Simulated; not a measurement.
# Au12Ge4Sr4, PBE: a self-consistent calculation at fixed positions

Program: an electronic-structure code (development build), plane waves with its own PAW datasets. The cell is a slab in vacuum. It was generated, and needn't be a real material.

## Input

Lengths are in Å, energies in eV and positions fractional. Keys for the starting density, mixing and convergence are left out.

```yaml
crystal:
  lattice:
    - [5.433145, 0.0, 0.0]
    - [0.188379, 6.39535, 0.0]
    - [0.0, 0.0, 23.159594]
  atoms:
    - { symbol: Au, position: [0.481356, 0.018934, 0.234148] }
    - { symbol: Au, position: [0.476052, 0.008158, 0.506255] }
    - { symbol: Au, position: [0.495974, 0.015736, 0.099876] }
    - { symbol: Au, position: [0.481641, 0.061984, 0.369818] }
    - { symbol: Au, position: [0.473673, 0.527496, 0.106961] }
    - { symbol: Au, position: [0.473676, 0.49463, 0.375761] }
    - { symbol: Au, position: [0.470742, 0.532638, 0.240201] }
    - { symbol: Au, position: [0.482717, 0.50785, 0.507521] }
    - { symbol: Au, position: [0.836436, 0.282596, 0.169378] }
    - { symbol: Au, position: [0.838495, 0.253083, 0.453046] }
    - { symbol: Au, position: [0.199943, 0.780762, 0.040718] }
    - { symbol: Au, position: [0.173952, 0.771975, 0.299195] }
    - { symbol: Ge, position: [0.278963, 0.270697, 0.160159] }
    - { symbol: Ge, position: [0.246006, 0.309303, 0.444049] }
    - { symbol: Ge, position: [0.732332, 0.789238, 0.031831] }
    - { symbol: Ge, position: [0.735171, 0.75381, 0.304715] }
    - { symbol: Sr, position: [0.968347, 0.238362, 0.032542] }
    - { symbol: Sr, position: [0.004655, 0.281199, 0.301241] }
    - { symbol: Sr, position: [0.999072, 0.776171, 0.179023] }
    - { symbol: Sr, position: [0.960959, 0.813477, 0.444769] }
kpoints:
  mp_grid: { grid: [4, 3, 1], shift: [0.5, 0.0, 0.0] }
magnetization:
  spin_polarized: false
scf:
  occupations: { method: fermi_dirac }
  lower_state_search: "off"
hamiltonian:
  pseudopotentials: { kind: paw }
  xc: pbe
basis:
  ecutwfc: 420
```

## Result

- Free energy: -189153.7932 eV per cell, -9457.6897 eV per atom (its zero depends on the PAW datasets)
- Energy extrapolated to zero smearing: -189153.6439 eV per cell
- Valence electrons: 324
- k-points at the start of the run: 6
- Spin: not polarised

Electrons near each atom are the smooth valence density's integral over a sphere (radii in Å: Au 1.40, Ge 1.40, Sr 1.40). The spheres may overlap, only waves up to 11 Å⁻¹ are summed, and the values aren't ionic charges.

| Atom | Electrons |
|---|---|
| Au 1 | 17.87 |
| Au 2 | 17.74 |
| Au 3 | 18.01 |
| Au 4 | 17.82 |
| Au 5 | 17.93 |
| Au 6 | 17.90 |
| Au 7 | 17.94 |
| Au 8 | 17.81 |
| Au 9 | 17.92 |
| Au 10 | 17.97 |
| Au 11 | 17.93 |
| Au 12 | 18.04 |
| Ge 13 | 13.43 |
| Ge 14 | 13.53 |
| Ge 15 | 12.90 |
| Ge 16 | 13.11 |
| Sr 17 | 7.98 |
| Sr 18 | 8.01 |
| Sr 19 | 8.05 |
| Sr 20 | 7.99 |

Long-wave Fourier components of the smooth valence density, as its integral over the cell times exp(-iG·r), in electrons:

| h k l | d, Å | Re | Im |
|---|---|---|---|
| 0 0 1 | 23.160 | -22.5 | -186 |
| 0 0 2 | 11.580 | 24.6 | -11.2 |
| 0 0 3 | 7.720 | -28.3 | -51.2 |
| 0 1 0 | 6.395 | 1.65 | -4.14 |
| 0 1 1 | 6.165 | 6.81 | 30.2 |
| 0 1 -1 | 6.165 | 10.5 | 26.4 |
| 0 0 4 | 5.790 | 28.1 | -11.0 |
| 0 1 2 | 5.598 | 3.58 | -9.55 |
| 0 1 -2 | 5.598 | 7.91 | -5.14 |
| 1 0 0 | 5.431 | -74.3 | -15.6 |
| 1 0 1 | 5.287 | 12.4 | 40.3 |
| 1 0 -1 | 5.287 | 34.3 | -39.6 |
| 0 1 3 | 4.925 | -10.8 | 57.9 |
| 0 1 -3 | 4.925 | 32.3 | 59.8 |

This state isn't known to be the ground state.
